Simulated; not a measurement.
# Au4Al2, r2SCAN: a self-consistent calculation at fixed positions

Program: an electronic-structure code (development build), plane waves with its own PAW datasets. The cell is a known structure type with other elements put in, at an estimated volume. It was generated, and needn't be a real material.

## Input

Lengths are in Å, energies in eV and positions fractional. Keys for the starting density, mixing and convergence are left out.

```yaml
crystal:
  lattice:
    - [-4.691026, 0.0, 0.0]
    - [0.0, 0.0, 4.817215]
    - [0.0, 4.247361, 2.408607]
  atoms:
    - { symbol: Au, position: [0.5, 0.83, 0.34] }
    - { symbol: Au, position: [0.5, 0.17, 0.66] }
    - { symbol: Au, position: [0.0, 0.39, 0.34] }
    - { symbol: Au, position: [0.0, 0.73, 0.66] }
    - { symbol: Al, position: [0.0, 0.06, 0.0] }
    - { symbol: Al, position: [0.5, 0.5, 0.0] }
kpoints:
  mp_grid: { grid: [4, 4, 4], shift: [0.0, 0.0, 0.5] }
magnetization:
  spin_polarized: false
scf:
  occupations: { method: fermi_dirac }
  lower_state_search: "off"
hamiltonian:
  pseudopotentials: { kind: paw }
  xc: r2scan
basis:
  ecutwfc: 500
```

## Result

- Free energy: -53736.2506 eV per cell, -8956.0418 eV per atom (its zero depends on the PAW datasets)
- Energy extrapolated to zero smearing: -53736.2133 eV per cell
- Valence electrons: 82
- k-points at the start of the run: 18
- Spin: not polarised

Electrons near each atom are the smooth valence density's integral over a sphere (radii in Å: Au 1.40, Al 1.40). The spheres may overlap, only waves up to 11 Å⁻¹ are summed, and the values aren't ionic charges.

| Atom | Electrons |
|---|---|
| Au 1 | 18.07 |
| Au 2 | 18.07 |
| Au 3 | 18.07 |
| Au 4 | 18.07 |
| Al 5 | 2.06 |
| Al 6 | 2.06 |

Long-wave Fourier components of the smooth valence density, as the integral over the cell of the density times exp(-iG·r), in electrons:

| h k l | d, Å | Re | Im |
|---|---|---|---|
| 0 0 1 | 4.247 | -29.0 | 0.00 |
| 0 1 0 | 4.190 | 0.90 | 4.74 |
| 0 1 1 | 4.190 | 0.90 | 4.74 |
| 1 1 0 | 3.125 | -21.6 | 4.12 |
| 1 -1 0 | 3.125 | -21.6 | -4.12 |
| 1 1 1 | 3.125 | -21.6 | 4.12 |
| 1 -1 -1 | 3.125 | -21.6 | -4.12 |
| 0 1 -1 | 2.441 | -1.32 | -6.89 |
| 0 1 2 | 2.441 | -1.32 | -6.89 |
| 0 2 1 | 2.409 | 32.1 | -12.7 |
| 2 0 0 | 2.345 | 35.7 | 0.00 |
| 1 1 -1 | 2.165 | 30.5 | -5.82 |
| 1 -1 1 | 2.165 | 30.5 | 5.82 |
| 1 1 2 | 2.165 | 30.5 | -5.82 |

This state isn't known to be the ground state.
